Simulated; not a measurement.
# O6ZnCo2, a composed functional: a self-consistent calculation at fixed positions

Program: an electronic-structure code (development build), plane waves with its own PAW datasets. The cell is a known structure type with other elements put in, at an estimated volume. It was generated, and needn't be a real material.

## Input

Lengths are in Å, energies in eV and positions fractional. Keys for the starting density, mixing and convergence are left out.

```yaml
crystal:
  lattice:
    - [0.0, 3.46296854, 0.0]
    - [4.5383943, -1.73148427, 0.0]
    - [2.37155395, 0.0, -6.00515705]
  atoms:
    - { symbol: O, position: [0.995, 0.94, 0.716] }
    - { symbol: O, position: [0.055, 0.06, 0.284] }
    - { symbol: O, position: [0.703, 0.384, 0.432] }
    - { symbol: O, position: [0.319, 0.616, 0.568] }
    - { symbol: O, position: [0.703, 0.304, 0.891] }
    - { symbol: O, position: [0.399, 0.696, 0.109] }
    - { symbol: Zn, position: [0.0, 0.0, 0.0] }
    - { symbol: Co, position: [0.826, 0.618, 0.653] }
    - { symbol: Co, position: [0.208, 0.382, 0.347] }
kpoints:
  mp_grid: { grid: [6, 4, 3], shift: [0.5, 0.5, 0.5] }
magnetization:
  spin_polarized: false
scf:
  occupations: { method: fermi_dirac }
  lower_state_search: "off"
hamiltonian:
  pseudopotentials: { kind: paw }
  xc:
    exchange: { pbe: { weight: 1.0, kappa: 0.717, mu: 0.1764 } }
    correlation: pbe
basis:
  ecutwfc: 420
```

## Result

- Free energy: -16889.7306 eV per cell, -1876.6367 eV per atom (its zero depends on the PAW datasets)
- Energy extrapolated to zero smearing: -16889.5852 eV per cell
- Valence electrons: 82
- k-points at the start of the run: 36
- Spin: not polarised

Electrons near each atom are the smooth valence density's integral over a sphere (radii in Å: O 0.95, Zn 1.40, Co 1.39). The spheres may overlap, only waves up to 11 Å⁻¹ are summed, and the values aren't ionic charges.

| Atom | Electrons |
|---|---|
| O 1 | 5.64 |
| O 2 | 5.64 |
| O 3 | 5.63 |
| O 4 | 5.63 |
| O 5 | 5.62 |
| O 6 | 5.62 |
| Zn 7 | 11.67 |
| Co 8 | 18.75 |
| Co 9 | 18.75 |

Long-wave Fourier components of the smooth valence density, as its integral over the cell times exp(-iG·r), in electrons:

| h k l | d, Å | Re | Im |
|---|---|---|---|
| 0 0 1 | 6.005 | -10.8 | 0.00 |
| 0 1 1 | 4.269 | 7.80 | 0.00 |
| 0 1 0 | 4.221 | -12.6 | 0.00 |
| 1 0 0 | 3.204 | 18.3 | -0.50 |
| 1 -1 0 | 3.204 | 18.3 | -0.50 |
| 0 1 2 | 3.028 | 31.9 | 0.00 |
| 1 0 1 | 3.006 | -20.7 | 5.34 |
| 1 -1 -1 | 3.006 | -20.7 | 5.34 |
| 0 0 2 | 3.003 | -0.72 | 0.00 |
| 0 1 -1 | 2.977 | 34.5 | 0.00 |
| 1 0 -1 | 2.676 | 20.6 | -1.50 |
| 1 -1 1 | 2.676 | 20.6 | -1.50 |
| 1 0 2 | 2.361 | 4.39 | 1.75 |
| 1 -1 -2 | 2.361 | 4.39 | 1.75 |

This state isn't known to be the ground state.
